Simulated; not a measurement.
# ReH3Hf2, r2SCAN: a self-consistent calculation at fixed positions

Program: an electronic-structure code (development build), plane waves with its own PAW datasets. The cell is a crystal's, with a point defect. It was generated, and needn't be a real material.

## Input

Lengths are in Å, energies in eV and positions fractional. Keys for the starting density, mixing and convergence are left out.

```yaml
crystal:
  lattice:
    - [-0.126222, 3.417585, 3.366983]
    - [3.199549, 0.009008, 3.231754]
    - [3.140271, 3.223077, 0.068286]
  atoms:
    - { symbol: Re, position: [0.629364, 0.61121, 0.625273] }
    - { symbol: H, position: [0.099721, 0.625212, 0.622537] }
    - { symbol: H, position: [0.62511, 0.651082, 0.094877] }
    - { symbol: H, position: [0.625468, 0.104477, 0.636228] }
    - { symbol: Hf, position: [0.974417, 0.992976, 0.0136] }
    - { symbol: Hf, position: [0.228672, 0.251899, 0.267195] }
kpoints:
  mp_grid: { grid: [5, 5, 5], shift: [0.5, 0.5, 0.0] }
magnetization:
  spin_polarized: false
scf:
  occupations: { method: fermi_dirac, width: 0.0312 }
  lower_state_search: "off"
hamiltonian:
  pseudopotentials: { kind: paw }
  xc: r2scan
basis:
  ecutwfc: 500
```

## Result

- Free energy: -42389.7458 eV per cell, -7064.9576 eV per atom (its zero depends on the PAW datasets)
- Energy extrapolated to zero smearing: -42389.7376 eV per cell
- Valence electrons: 70
- k-points at the start of the run: 63
- Spin: not polarised

Electrons near each atom are the smooth valence density's integral over a sphere (radii in Å: Re 1.40, H 0.66, Hf 1.40). The spheres may overlap, only waves up to 11 Å⁻¹ are summed, and the values aren't ionic charges.

| Atom | Electrons |
|---|---|
| Re 1 | 13.93 |
| H 2 | 0.54 |
| H 3 | 0.55 |
| H 4 | 0.54 |
| Hf 5 | 24.39 |
| Hf 6 | 24.36 |

Long-wave Fourier components of the smooth valence density, as its integral over the cell times exp(-iG·r), in electrons:

| h k l | d, Å | Re | Im |
|---|---|---|---|
| 1 0 0 | 3.951 | 15.0 | -8.51 |
| 1 1 1 | 3.753 | 24.7 | 28.1 |
| 0 1 0 | 3.741 | 11.4 | -11.7 |
| 0 0 1 | 3.653 | 9.91 | -13.4 |
| 1 0 1 | 3.307 | -0.63 | -7.59 |
| 1 1 0 | 3.260 | -0.03 | -6.84 |
| 0 1 1 | 3.229 | 0.86 | -6.81 |
| 2 1 1 | 2.396 | 22.9 | 5.94 |
| 1 -1 0 | 2.377 | 34.3 | 3.17 |
| 1 0 -1 | 2.315 | 32.8 | 6.75 |
| 1 2 1 | 2.274 | 22.5 | 1.42 |
| 0 1 -1 | 2.254 | 32.5 | 3.67 |
| 1 1 2 | 2.248 | 22.4 | -1.15 |
| 2 0 1 | 2.058 | 14.0 | 18.7 |

This state isn't known to be the ground state.
